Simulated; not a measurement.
# Sc4Pt6Si4, a composed functional: a self-consistent calculation at fixed positions

Program: an electronic-structure code (development build), plane waves with its own PAW datasets. The cell is a slab in vacuum. It was generated, and needn't be a real material.

## Input

Lengths are in Å, energies in eV and positions fractional. Keys for the starting density, mixing and convergence are left out.

```yaml
crystal:
  lattice:
    - [8.621209, 0.0, 0.0]
    - [-0.384733, 10.222664, 0.0]
    - [0.0, 0.0, 18.88204838]
  atoms:
    - { symbol: Sc, position: [0.179544, 0.294986, 0.47083326] }
    - { symbol: Sc, position: [0.818102, 0.39, 0.52928422] }
    - { symbol: Sc, position: [0.309825, 0.806668, 0.47160662] }
    - { symbol: Sc, position: [0.661991, 0.865436, 0.51998517] }
    - { symbol: Pt, position: [0.400172, 0.07878, 0.4827688] }
    - { symbol: Pt, position: [0.594588, 0.632921, 0.51663443] }
    - { symbol: Pt, position: [0.097095, 0.557586, 0.47934093] }
    - { symbol: Pt, position: [0.918487, 0.116488, 0.50904138] }
    - { symbol: Pt, position: [0.962856, 0.834666, 0.50859885] }
    - { symbol: Pt, position: [0.484282, 0.368291, 0.4983722] }
    - { symbol: Si, position: [0.146083, 0.034203, 0.45016302] }
    - { symbol: Si, position: [0.855349, 0.684242, 0.54784556] }
    - { symbol: Si, position: [0.377332, 0.511221, 0.45265824] }
    - { symbol: Si, position: [0.645828, 0.161345, 0.54983698] }
kpoints:
  mp_grid: { grid: [2, 2, 1], shift: [0.0, 0.5, 0.0] }
magnetization:
  spin_polarized: false
scf:
  occupations: { method: methfessel_paxton, width: 0.0774 }
  lower_state_search: "off"
hamiltonian:
  pseudopotentials: { kind: paw }
  xc:
    exchange: { pbe: { weight: 1.0, kappa: 1.281, mu: 0.2203 } }
    correlation: pbesol
efield:
  axis: 3
  dipole_correction: true
  amplitude: 0.208
basis:
  ecutwfc: 420
```

## Result

- Free energy: -86432.7180 eV per cell, -6173.7656 eV per atom (its zero depends on the PAW datasets)
- Energy extrapolated to zero smearing: -86432.7175 eV per cell
- Valence electrons: 168
- k-points at the start of the run: 2
- Spin: not polarised

Electrons near each atom are the smooth valence density's integral over a sphere (radii in Å: Sc 1.40, Pt 1.40, Si 1.40). The spheres may overlap, only waves up to 11 Å⁻¹ are summed, and the values aren't ionic charges.

| Atom | Electrons |
|---|---|
| Sc 1 | 9.42 |
| Sc 2 | 9.29 |
| Sc 3 | 9.30 |
| Sc 4 | 9.63 |
| Pt 5 | 16.94 |
| Pt 6 | 17.06 |
| Pt 7 | 16.83 |
| Pt 8 | 16.89 |
| Pt 9 | 17.30 |
| Pt 10 | 17.26 |
| Si 11 | 3.49 |
| Si 12 | 4.60 |
| Si 13 | 4.32 |
| Si 14 | 3.14 |

Long-wave Fourier components of the smooth valence density, as its integral over the cell times exp(-iG·r), in electrons:

| h k l | d, Å | Re | Im |
|---|---|---|---|
| 0 0 1 | 18.882 | -163 | -1.24 |
| 0 1 0 | 10.223 | -2.57 | 1.89 |
| 0 0 2 | 9.441 | 151 | 2.24 |
| 0 1 1 | 8.990 | 0.69 | -1.87 |
| 0 1 -1 | 8.990 | 4.19 | -1.91 |
| 1 0 0 | 8.615 | -0.33 | -0.07 |
| 1 0 1 | 7.838 | -12.4 | 0.04 |
| 1 0 -1 | 7.838 | 13.1 | -0.19 |
| 0 1 2 | 6.936 | 1.26 | 1.84 |
| 0 1 -2 | 6.936 | -5.42 | 1.92 |
| 1 -1 0 | 6.713 | 16.4 | -5.34 |
| 1 1 0 | 6.469 | 0.12 | 7.84 |
| 1 0 2 | 6.364 | 23.3 | 0.20 |
| 1 0 -2 | 6.364 | -24.0 | 0.73 |

This state isn't known to be the ground state.
